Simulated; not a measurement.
# Cu2Al2O4, PBE: a self-consistent calculation at fixed positions

Program: an electronic-structure code (development build), plane waves with its own PAW datasets. The cell matches entry 9008313 of the Crystallography Open Database, at 1.015 times its volume per atom.

## Input

Lengths are in Å, energies in eV and positions fractional. Keys for the starting density, mixing and convergence are left out.

```yaml
crystal:
  lattice:
    - [2.87240763, 0.0, 0.0]
    - [-1.43620382, 2.48757737, 0.0]
    - [0.0, 0.0, 11.3499298]
  atoms:
    - { symbol: Cu, position: [0.33333, 0.66667, 0.25], spin: 1, spin_axis: [0.0, 0.0, 1.0] }
    - { symbol: Cu, position: [0.66666, 0.33333, 0.75], spin: 1, spin_axis: [0.0, 0.0, 1.0] }
    - { symbol: Al, position: [0.0, 0.0, 0.0] }
    - { symbol: Al, position: [0.0, 0.0, 0.5] }
    - { symbol: O, position: [0.33333, 0.66667, 0.0859] }
    - { symbol: O, position: [0.66666, 0.33333, 0.5859] }
    - { symbol: O, position: [0.33333, 0.66667, 0.4141] }
    - { symbol: O, position: [0.66667, 0.33334, 0.9141] }
kpoints:
  mp_grid: { grid: [7, 7, 2], shift: [0.0, 0.0, 0.0] }
magnetization:
  noncollinear: true
  spin_orbit: false
scf:
  occupations: { method: fermi_dirac }
hamiltonian:
  pseudopotentials: { kind: paw }
  xc: pbe
basis:
  ecutwfc: 420
```

## Result

- Free energy: -16601.5619 eV per cell, -2075.1952 eV per atom (its zero depends on the PAW datasets)
- Energy extrapolated to zero smearing: -16601.5619 eV per cell
- Valence electrons: 68
- k-points at the start of the run: 16
- Spin: spinor wavefunctions, with every site's spin moment under 0.01 μB

Electrons near each atom are the smooth valence density's integral over a sphere (radii in Å: Cu 1.40, Al 1.40, O 0.95). The spheres may overlap, only waves up to 11 Å⁻¹ are summed, and the values aren't ionic charges.

| Atom | Electrons |
|---|---|
| Cu 1 | 18.92 |
| Cu 2 | 18.92 |
| Al 3 | 3.76 |
| Al 4 | 3.76 |
| O 5 | 5.86 |
| O 6 | 5.86 |
| O 7 | 5.86 |
| O 8 | 5.86 |

Long-wave Fourier components of the smooth valence density, as its integral over the cell times exp(-iG·r), in electrons:

| h k l | d, Å | Re | Im |
|---|---|---|---|
| 0 0 2 | 5.675 | -20.7 | 0.00 |
| 0 0 4 | 2.837 | 19.6 | 0.00 |
| 0 1 0 | 2.488 | -20.7 | 0.00 |
| 1 0 0 | 2.488 | -20.7 | 0.00 |
| 1 -1 0 | 2.488 | -20.7 | 0.00 |
| 0 1 1 | 2.430 | 29.3 | 0.00 |
| 0 1 -1 | 2.430 | -29.3 | 0.00 |
| 1 0 1 | 2.430 | -29.3 | 0.00 |
| 1 0 -1 | 2.430 | 29.3 | 0.00 |
| 1 -1 1 | 2.430 | 29.3 | 0.00 |
| 1 -1 -1 | 2.430 | -29.3 | 0.00 |
| 1 0 2 | 2.278 | 9.15 | 0.00 |
| 1 0 -2 | 2.278 | 9.15 | 0.00 |
| 1 -1 2 | 2.278 | 9.15 | 0.00 |

This state isn't known to be the ground state.
